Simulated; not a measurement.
# Ba3As4Li4, a composed functional: a self-consistent calculation at fixed positions

Program: an electronic-structure code (development build), plane waves with its own PAW datasets. The cell is strained, with displaced atoms. It was generated, and needn't be a real material.

## Input

Lengths are in Å, energies in eV and positions fractional. Keys for the starting density, mixing and convergence are left out.

```yaml
crystal:
  lattice:
    - [-0.056795, 7.35414, -0.030048]
    - [4.762179, -0.037238, 0.26149]
    - [1.917849, 3.691213, -8.078524]
  atoms:
    - { symbol: Ba, position: [0.029403, 0.079461, 0.92693] }
    - { symbol: Ba, position: [0.648595, 0.154296, 0.711773] }
    - { symbol: Ba, position: [0.366835, 0.856785, 0.256269] }
    - { symbol: As, position: [0.701482, 0.510419, 0.992315] }
    - { symbol: As, position: [0.341558, 0.546603, 0.995698] }
    - { symbol: As, position: [0.175693, 0.238543, 0.554413] }
    - { symbol: As, position: [0.822974, 0.727605, 0.398711] }
    - { symbol: Li, position: [0.645239, 0.369646, 0.335365] }
    - { symbol: Li, position: [0.986084, 0.295481, 0.375147] }
    - { symbol: Li, position: [0.339758, 0.6374, 0.632557] }
    - { symbol: Li, position: [0.020047, 0.699331, 0.591448] }
kpoints:
  mp_grid: { grid: [3, 4, 3], shift: [0.0, 0.5, 0.5] }
magnetization:
  spin_polarized: false
scf:
  occupations: { method: fermi_dirac }
  lower_state_search: "off"
hamiltonian:
  pseudopotentials: { kind: paw }
  xc: { exchange: { pbe: 0.54, rpbe: 0.46 }, correlation: lyp }
basis:
  ecutwfc: 420
```

## Result

- Free energy: -38111.0109 eV per cell, -3464.6374 eV per atom (its zero depends on the PAW datasets)
- Energy extrapolated to zero smearing: -38111.0065 eV per cell
- Valence electrons: 102
- k-points at the start of the run: 18
- Spin: not polarised

Electrons near each atom are the smooth valence density's integral over a sphere (radii in Å: Ba 1.40, As 1.40, Li 1.40). The spheres may overlap, only waves up to 11 Å⁻¹ are summed, and the values aren't ionic charges.

| Atom | Electrons |
|---|---|
| Ba 1 | 7.40 |
| Ba 2 | 7.37 |
| Ba 3 | 7.41 |
| As 4 | 14.03 |
| As 5 | 14.00 |
| As 6 | 14.18 |
| As 7 | 14.08 |
| Li 8 | 2.65 |
| Li 9 | 2.85 |
| Li 10 | 2.58 |
| Li 11 | 2.79 |

Long-wave Fourier components of the smooth valence density, as its integral over the cell times exp(-iG·r), in electrons:

| h k l | d, Å | Re | Im |
|---|---|---|---|
| 0 0 1 | 8.158 | 1.26 | 0.05 |
| 1 0 1 | 6.721 | -12.9 | 3.24 |
| 1 0 0 | 6.687 | 0.76 | 0.51 |
| 0 1 0 | 4.690 | -17.4 | 1.28 |
| 0 1 1 | 4.427 | -0.60 | 6.61 |
| 1 0 2 | 4.387 | -11.3 | 1.74 |
| 1 0 -1 | 4.358 | -21.1 | 0.29 |
| 0 0 2 | 4.079 | 29.7 | 7.83 |
| 1 -1 0 | 4.012 | 20.5 | -0.07 |
| 1 1 1 | 3.958 | 25.2 | 0.75 |
| 0 1 -1 | 3.781 | -30.8 | 1.72 |
| 1 -1 1 | 3.744 | -9.38 | 2.92 |
| 1 1 0 | 3.688 | -0.24 | -9.19 |
| 2 0 1 | 3.677 | 15.6 | 6.51 |

This state isn't known to be the ground state.
